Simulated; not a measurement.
# V2Zr2Sb2, HSE06: a self-consistent calculation at fixed positions

Program: an electronic-structure code (development build), plane waves with its own PAW datasets. The cell is a known structure type with other elements put in, then strained and with its atoms displaced. It was generated, and needn't be a real material.

## Input

Lengths are in Å, energies in eV and positions fractional. Keys for the starting density, mixing and convergence are left out.

```yaml
crystal:
  lattice:
    - [3.856398, 0.079815, 0.028238]
    - [0.079815, 3.971695, -0.124722]
    - [0.055116, -0.243436, 7.654928]
  atoms:
    - { symbol: V, position: [0.965021, 0.033898, 0.992658] }
    - { symbol: V, position: [0.49796, 0.43585, 0.988338] }
    - { symbol: Zr, position: [0.555149, 0.981555, 0.620474] }
    - { symbol: Zr, position: [0.989441, 0.498798, 0.359497] }
    - { symbol: Sb, position: [0.456658, 0.954604, 0.258566] }
    - { symbol: Sb, position: [0.980974, 0.512069, 0.737289] }
kpoints:
  mp_grid: { grid: [3, 3, 2], shift: [0, 0, 0] }
magnetization:
  spin_polarized: false
scf:
  occupations: { method: fermi_dirac }
hamiltonian:
  pseudopotentials: { kind: paw }
  xc: hse06
basis:
  ecutwfc: 420
```

## Result

The hybrid ran on the mesh above. Its free energy and density were then corrected to a 5×5×3 mesh, by adding the change that a PBE run showed between the two meshes.

- Free energy: -27173.8416 eV per cell, -4528.9736 eV per atom (its zero depends on the PAW datasets)
- Valence electrons: 80
- k-points at the start of the run: 10
- Spin: not polarised

Electrons near each atom are the smooth valence density's integral over a sphere (radii in Å: V 1.40, Zr 1.40, Sb 1.40). The spheres may overlap, only waves up to 11 Å⁻¹ are summed, and the values aren't ionic charges.

| Atom | Electrons |
|---|---|
| V 1 | 12.19 |
| V 2 | 12.20 |
| Zr 3 | 10.10 |
| Zr 4 | 10.08 |
| Sb 5 | 13.50 |
| Sb 6 | 13.52 |

Long-wave Fourier components of the smooth valence density, as its integral over the cell times exp(-iG·r), in electrons:

| h k l | d, Å | Re | Im |
|---|---|---|---|
| 0 0 1 | 7.643 | 7.76 | 0.50 |
| 0 1 0 | 3.963 | 0.12 | -1.32 |
| 1 0 0 | 3.854 | 0.52 | 3.56 |
| 0 0 2 | 3.821 | -2.62 | 1.66 |
| 0 1 -1 | 3.613 | -1.65 | 3.11 |
| 1 0 1 | 3.464 | -5.36 | 9.27 |
| 0 1 1 | 3.430 | 2.03 | -15.9 |
| 1 0 -1 | 3.418 | 5.03 | -9.34 |
| 0 1 -2 | 2.843 | 1.00 | 1.02 |
| 1 1 0 | 2.822 | -11.3 | -0.73 |
| 1 0 2 | 2.736 | 0.11 | 10.2 |
| 1 -1 0 | 2.707 | -11.9 | 0.82 |
| 1 0 -2 | 2.691 | -3.25 | -4.26 |
| 1 1 -1 | 2.676 | 27.5 | 2.58 |

This state isn't known to be the ground state.
